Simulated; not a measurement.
# Y3CeRb2, PBEsol with spin-orbit coupling: a self-consistent calculation at fixed positions

Program: an electronic-structure code (development build), plane waves with its own PAW datasets. The cell is a known structure type with other elements put in, at an estimated volume. It was generated, and needn't be a real material.

## Input

Lengths are in Å, energies in eV and positions fractional. Keys for the starting density, mixing and convergence are left out.

```yaml
crystal:
  lattice:
    - [2.714278, 4.701264, 0.0]
    - [-2.714278, 4.701264, 0.0]
    - [0.0, 0.0, 8.67548]
  atoms:
    - { symbol: "Y", position: [0.3333, 0.3334, 0.647] }
    - { symbol: "Y", position: [0.6667, 0.6666, 0.353] }
    - { symbol: "Y", position: [0.0, 0.0, 0.5] }
    - { symbol: Ce, position: [0.0, 0.0, 0.0] }
    - { symbol: Rb, position: [0.3333, 0.3334, 0.25328] }
    - { symbol: Rb, position: [0.6667, 0.6666, 0.74672] }
kpoints:
  mp_grid: { grid: [4, 4, 2], shift: [0.0, 0.0, 0.5] }
magnetization:
  noncollinear: true
  spin_orbit: true
scf:
  occupations: { method: fermi_dirac, width: 0.091 }
hamiltonian:
  pseudopotentials: { kind: paw_fr }
  xc: pbesol
basis:
  ecutwfc: 420
```

## Result

- Free energy: -24306.8228 eV per cell, -4051.1371 eV per atom (its zero depends on the PAW datasets)
- Energy extrapolated to zero smearing: -24306.5438 eV per cell
- Valence electrons: 63
- k-points at the start of the run: 10
- Spin: spinor wavefunctions, with every site's spin moment under 0.01 μB

Electrons near each atom are the smooth valence density's integral over a sphere (radii in Å: Y 1.40, Ce 1.40, Rb 1.40). The spheres may overlap, only waves up to 11 Å⁻¹ are summed, and the values aren't ionic charges.

| Atom | Electrons |
|---|---|
| Y 1 | 8.89 |
| Y 2 | 8.89 |
| Y 3 | 8.92 |
| Ce 4 | 9.21 |
| Rb 5 | 7.57 |
| Rb 6 | 7.57 |

Long-wave Fourier components of the smooth valence density, as its integral over the cell times exp(-iG·r), in electrons:

| h k l | d, Å | Re | Im |
|---|---|---|---|
| 0 0 1 | 8.675 | -11.7 | 0.00 |
| 0 1 0 | 4.701 | 1.50 | 0.00 |
| 1 0 0 | 4.701 | 1.51 | 0.00 |
| 1 1 0 | 4.701 | 1.51 | 0.00 |
| 0 0 2 | 4.338 | -1.13 | 0.00 |
| 0 1 1 | 4.133 | 4.06 | 0.00 |
| 0 1 -1 | 4.133 | 4.29 | 0.00 |
| 1 0 1 | 4.133 | 4.05 | 0.00 |
| 1 0 -1 | 4.133 | 4.28 | 0.00 |
| 1 1 1 | 4.133 | 4.28 | 0.00 |
| 1 1 -1 | 4.133 | 4.05 | 0.00 |
| 0 1 2 | 3.188 | 7.44 | 0.00 |
| 0 1 -2 | 3.188 | 25.2 | 0.00 |
| 1 1 2 | 3.188 | 25.2 | 0.00 |

A later search on this cell and these settings reached a state 16 meV per atom lower, so the state above isn't the ground state. An open f shell has many self-consistent states, and a run often ends in a higher one.
